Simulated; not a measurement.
# Tb4Se4, PBE: a self-consistent calculation at fixed positions

Program: an electronic-structure code (development build), plane waves with its own PAW datasets. The cell is strained, with displaced atoms. It was generated, and needn't be a real material.

## Input

Lengths are in Å, energies in eV and positions fractional. Keys for the starting density, mixing and convergence are left out.

```yaml
crystal:
  lattice:
    - [-2.648698, 2.943979, 5.884796]
    - [3.036982, -2.785704, 5.999801]
    - [2.895649, 2.917651, 0.13664]
  atoms:
    - { symbol: Tb, position: [0.005414, 0.98266, 0.014044] }
    - { symbol: Tb, position: [0.998763, 0.469723, 0.470482] }
    - { symbol: Tb, position: [0.478273, 0.04304, 0.493865] }
    - { symbol: Tb, position: [0.509734, 0.495163, 0.986934] }
    - { symbol: Se, position: [0.259531, 0.264031, 0.018591] }
    - { symbol: Se, position: [0.231593, 0.773621, 0.514437] }
    - { symbol: Se, position: [0.760851, 0.259567, 0.505951] }
    - { symbol: Se, position: [0.744859, 0.758336, 0.040101] }
kpoints:
  mp_grid: { grid: [3, 3, 5], shift: [0.5, 0.5, 0.0] }
magnetization:
  spin_polarized: false
scf:
  occupations: { method: fermi_dirac }
  lower_state_search: "off"
hamiltonian:
  pseudopotentials: { kind: paw }
  xc: pbe
basis:
  ecutwfc: 420
```

## Result

- Free energy: -61646.2307 eV per cell, -7705.7788 eV per atom (its zero depends on the PAW datasets)
- Energy extrapolated to zero smearing: -61644.6101 eV per cell
- Valence electrons: 140
- k-points at the start of the run: 23
- Spin: not polarised

Electrons near each atom are the smooth valence density's integral over a sphere (radii in Å: Tb 1.40, Se 1.40). The spheres may overlap, only waves up to 11 Å⁻¹ are summed, and the values aren't ionic charges.

| Atom | Electrons |
|---|---|
| Tb 1 | 16.97 |
| Tb 2 | 17.01 |
| Tb 3 | 16.96 |
| Tb 4 | 16.91 |
| Se 5 | 15.33 |
| Se 6 | 15.21 |
| Se 7 | 15.27 |
| Se 8 | 15.14 |

Long-wave Fourier components of the smooth valence density, as its integral over the cell times exp(-iG·r), in electrons:

| h k l | d, Å | Re | Im |
|---|---|---|---|
| 0 1 0 | 6.761 | 0.37 | -6.45 |
| 1 0 0 | 6.586 | 1.53 | -1.61 |
| 1 1 0 | 5.931 | 0.43 | -0.21 |
| 0 0 1 | 4.104 | -0.30 | -6.36 |
| 1 -1 0 | 4.035 | 1.59 | -8.15 |
| 1 2 0 | 3.591 | 1.75 | 12.4 |
| 0 1 1 | 3.556 | -1.01 | 6.65 |
| 1 0 1 | 3.554 | -1.13 | -2.12 |
| 2 1 0 | 3.511 | 6.32 | -1.37 |
| 1 1 1 | 3.484 | 4.01 | 14.0 |
| 0 1 -1 | 3.462 | -2.04 | 6.99 |
| 1 0 -1 | 3.416 | -5.19 | 5.37 |
| 0 2 0 | 3.381 | 1.52 | 9.91 |
| 2 0 0 | 3.293 | 3.54 | 0.75 |

This state isn't known to be the ground state.
